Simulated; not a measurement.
# Ba2YCu3O7, a composed functional: a self-consistent calculation at fixed positions

Program: an electronic-structure code (development build), plane waves with its own PAW datasets. The cell matches entry 1001456 of the Crystallography Open Database, at 0.980 times its volume per atom.

## Input

Lengths are in Å, energies in eV and positions fractional. Keys for the starting density, mixing and convergence are left out.

```yaml
crystal:
  lattice:
    - [3.79132757, 0.0, 0.0]
    - [0.0, 3.85689397, 0.0]
    - [0.0, 0.0, 11.5780333]
  atoms:
    - { symbol: Ba, position: [0.5, 0.5, 0.1841] }
    - { symbol: Ba, position: [0.5, 0.5, 0.8159] }
    - { symbol: "Y", position: [0.5, 0.5, 0.5] }
    - { symbol: Cu, position: [0.0, 0.0, 0.0] }
    - { symbol: Cu, position: [0.0, 0.0, 0.3547] }
    - { symbol: Cu, position: [0.0, 0.0, 0.6453] }
    - { symbol: O, position: [0.0, 0.0, 0.1587] }
    - { symbol: O, position: [0.0, 0.0, 0.8413] }
    - { symbol: O, position: [0.5, 0.0, 0.3768] }
    - { symbol: O, position: [0.5, 0.0, 0.6232] }
    - { symbol: O, position: [0.0, 0.5, 0.3776] }
    - { symbol: O, position: [0.0, 0.5, 0.6224] }
    - { symbol: O, position: [0.0, 0.5, 0.0] }
kpoints:
  mp_grid: { grid: [5, 5, 2], shift: [0.5, 0.0, 0.0] }
magnetization:
  spin_polarized: false
scf:
  occupations: { method: fermi_dirac }
  lower_state_search: "off"
hamiltonian:
  pseudopotentials: { kind: paw }
  xc:
    exchange: { pbe: { weight: 1.0, kappa: 0.69, mu: 0.2431 } }
    correlation: pbe
basis:
  ecutwfc: 420
```

## Result

- Free energy: -39683.4517 eV per cell, -3052.5732 eV per atom (its zero depends on the PAW datasets)
- Energy extrapolated to zero smearing: -39683.3943 eV per cell
- Valence electrons: 130
- k-points at the start of the run: 18
- Spin: not polarised

Electrons near each atom are the smooth valence density's integral over a sphere (radii in Å: Ba 1.40, Y 1.40, Cu 1.40, O 0.95). The spheres may overlap, only waves up to 11 Å⁻¹ are summed, and the values aren't ionic charges.

| Atom | Electrons |
|---|---|
| Ba 1 | 7.40 |
| Ba 2 | 7.40 |
| Y 3 | 9.01 |
| Cu 4 | 19.50 |
| Cu 5 | 19.27 |
| Cu 6 | 19.27 |
| O 7 | 5.65 |
| O 8 | 5.65 |
| O 9 | 5.70 |
| O 10 | 5.70 |
| O 11 | 5.70 |
| O 12 | 5.70 |
| O 13 | 5.61 |

Long-wave Fourier components of the smooth valence density, as its integral over the cell times exp(-iG·r), in electrons:

| h k l | d, Å | Re | Im |
|---|---|---|---|
| 0 0 1 | 11.578 | -11.6 | 0.00 |
| 0 0 2 | 5.789 | 8.99 | 0.00 |
| 0 0 3 | 3.859 | 37.4 | 0.00 |
| 0 1 0 | 3.857 | 35.8 | 0.00 |
| 1 0 0 | 3.791 | 46.1 | 0.00 |
| 0 1 1 | 3.659 | -0.43 | 0.00 |
| 0 1 -1 | 3.659 | -0.43 | 0.00 |
| 1 0 1 | 3.603 | 9.56 | 0.00 |
| 1 0 -1 | 3.603 | 9.56 | 0.00 |
| 0 1 2 | 3.210 | -1.78 | 0.00 |
| 0 1 -2 | 3.210 | -1.78 | 0.00 |
| 1 0 2 | 3.172 | 7.77 | 0.00 |
| 1 0 -2 | 3.172 | 7.77 | 0.00 |
| 0 0 4 | 2.894 | -25.2 | 0.00 |

This state isn't known to be the ground state.
